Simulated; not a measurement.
# Pd2Te4, HSE06: a self-consistent calculation at fixed positions

Program: an electronic-structure code (development build), plane waves with its own PAW datasets. The cell is strained, with displaced atoms. It was generated, and needn't be a real material.

## Input

Lengths are in Å, energies in eV and positions fractional. Keys for the starting density, mixing and convergence are left out.

```yaml
crystal:
  lattice:
    - [6.031754, 3.398661, 0.025184]
    - [-2.027037, 3.427156, -0.007668]
    - [0.020871, 0.0008, 5.097005]
  atoms:
    - { symbol: Pd, position: [0.006297, 0.000647, 0.975664] }
    - { symbol: Pd, position: [0.493986, 0.464868, 0.042195] }
    - { symbol: Te, position: [0.165096, 0.508356, 0.252679] }
    - { symbol: Te, position: [0.673559, 0.0207, 0.278127] }
    - { symbol: Te, position: [0.34079, 0.018671, 0.736911] }
    - { symbol: Te, position: [0.834258, 0.51127, 0.750992] }
kpoints:
  mp_grid: { grid: [2, 3, 2], shift: [0, 0, 0] }
magnetization:
  spin_polarized: false
scf:
  occupations: { method: methfessel_paxton, width: 0.1811 }
hamiltonian:
  pseudopotentials: { kind: paw }
  xc: hse06
basis:
  ecutwfc: 420
```

## Result

The hybrid ran on the mesh above. Its free energy and density were then corrected to a 3×5×4 mesh, by adding the change that a PBE run showed between the two meshes.

- Free energy: -41889.5330 eV per cell, -6981.5888 eV per atom (its zero depends on the PAW datasets)
- Valence electrons: 100
- k-points at the start of the run: 8
- Spin: not polarised

Electrons near each atom are the smooth valence density's integral over a sphere (radii in Å: Pd 1.40, Te 1.40). The spheres may overlap, only waves up to 11 Å⁻¹ are summed, and the values aren't ionic charges.

| Atom | Electrons |
|---|---|
| Pd 1 | 17.61 |
| Pd 2 | 17.60 |
| Te 3 | 14.12 |
| Te 4 | 14.10 |
| Te 5 | 14.08 |
| Te 6 | 14.11 |

Long-wave Fourier components of the smooth valence density, as its integral over the cell times exp(-iG·r), in electrons:

| h k l | d, Å | Re | Im |
|---|---|---|---|
| 1 0 0 | 6.922 | 0.16 | -0.61 |
| 0 0 1 | 5.097 | 26.4 | -1.52 |
| 1 0 1 | 4.118 | 1.52 | 2.99 |
| 1 0 -1 | 4.090 | 1.92 | -6.69 |
| 0 1 0 | 3.981 | 0.21 | -4.52 |
| 1 -1 0 | 3.482 | 4.60 | -4.30 |
| 2 0 0 | 3.461 | 5.21 | 0.85 |
| 1 1 0 | 3.420 | 4.38 | 5.06 |
| 0 1 -1 | 3.143 | -0.82 | -7.35 |
| 0 1 1 | 3.132 | -2.77 | 2.76 |
| 1 -1 1 | 2.885 | 53.6 | -2.27 |
| 2 0 1 | 2.873 | -7.56 | 0.79 |
| 1 -1 -1 | 2.866 | -7.29 | -4.15 |
| 2 0 -1 | 2.854 | 53.6 | 0.71 |

This state isn't known to be the ground state.
